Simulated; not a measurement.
# V2Te2, a composed functional: a self-consistent calculation at fixed positions

Program: an electronic-structure code (development build), plane waves with its own PAW datasets. The cell matches entry 9008924 of the Crystallography Open Database, at 1.044 times its volume per atom.

## Input

Lengths are in Å, energies in eV and positions fractional. Keys for the starting density, mixing and convergence are left out.

```yaml
crystal:
  lattice:
    - [1.999187, 3.462692, 0.0]
    - [-1.999187, 3.462692, 0.0]
    - [0.0, 0.0, 6.213608]
  atoms:
    - { symbol: V, position: [0.0, 0.0, 0.0] }
    - { symbol: V, position: [0.0, 0.0, 0.5] }
    - { symbol: Te, position: [0.33333, 0.33334, 0.25] }
    - { symbol: Te, position: [0.66666, 0.66667, 0.75] }
kpoints:
  mp_grid: { grid: [3, 3, 2], shift: [0, 0, 0] }
magnetization:
  spin_polarized: false
scf:
  occupations: { method: cold, width: 0.0591 }
hamiltonian:
  pseudopotentials: { kind: paw }
  xc: { exchange: pbesol, correlation: pbesol, exx: { coeff: 0.108 } }
basis:
  ecutwfc: 420
```

## Result

The hybrid ran on the mesh above. Its free energy and density were then corrected to a 5×5×3 mesh, by adding the change that a PBEsol run showed between the two meshes.

- Free energy: -19600.6292 eV per cell, -4900.1573 eV per atom (its zero depends on the PAW datasets)
- Valence electrons: 58
- k-points at the start of the run: 6
- Spin: not polarised

Electrons near each atom are the smooth valence density's integral over a sphere (radii in Å: V 1.40, Te 1.40). The spheres may overlap, only waves up to 11 Å⁻¹ are summed, and the values aren't ionic charges.

| Atom | Electrons |
|---|---|
| V 1 | 12.04 |
| V 2 | 12.04 |
| Te 3 | 14.25 |
| Te 4 | 14.25 |

Long-wave Fourier components of the smooth valence density, as its integral over the cell times exp(-iG·r), in electrons:

| h k l | d, Å | Re | Im |
|---|---|---|---|
| 1 0 0 | 3.463 | 7.79 | 0.00 |
| 0 1 0 | 3.463 | 7.79 | 0.00 |
| 1 1 0 | 3.463 | 7.79 | 0.00 |
| 0 0 2 | 3.107 | -2.35 | 0.00 |
| 0 1 1 | 3.025 | -16.3 | 0.00 |
| 0 1 -1 | 3.025 | 16.3 | 0.00 |
| 1 0 1 | 3.025 | -16.3 | 0.00 |
| 1 0 -1 | 3.025 | 16.3 | 0.00 |
| 1 1 1 | 3.025 | 16.3 | 0.00 |
| 1 1 -1 | 3.025 | -16.3 | 0.00 |
| 0 1 2 | 2.312 | 20.4 | 0.00 |
| 0 1 -2 | 2.312 | 20.4 | 0.00 |
| 1 0 2 | 2.312 | 20.4 | 0.00 |
| 1 0 -2 | 2.312 | 20.4 | 0.00 |

This state isn't known to be the ground state.
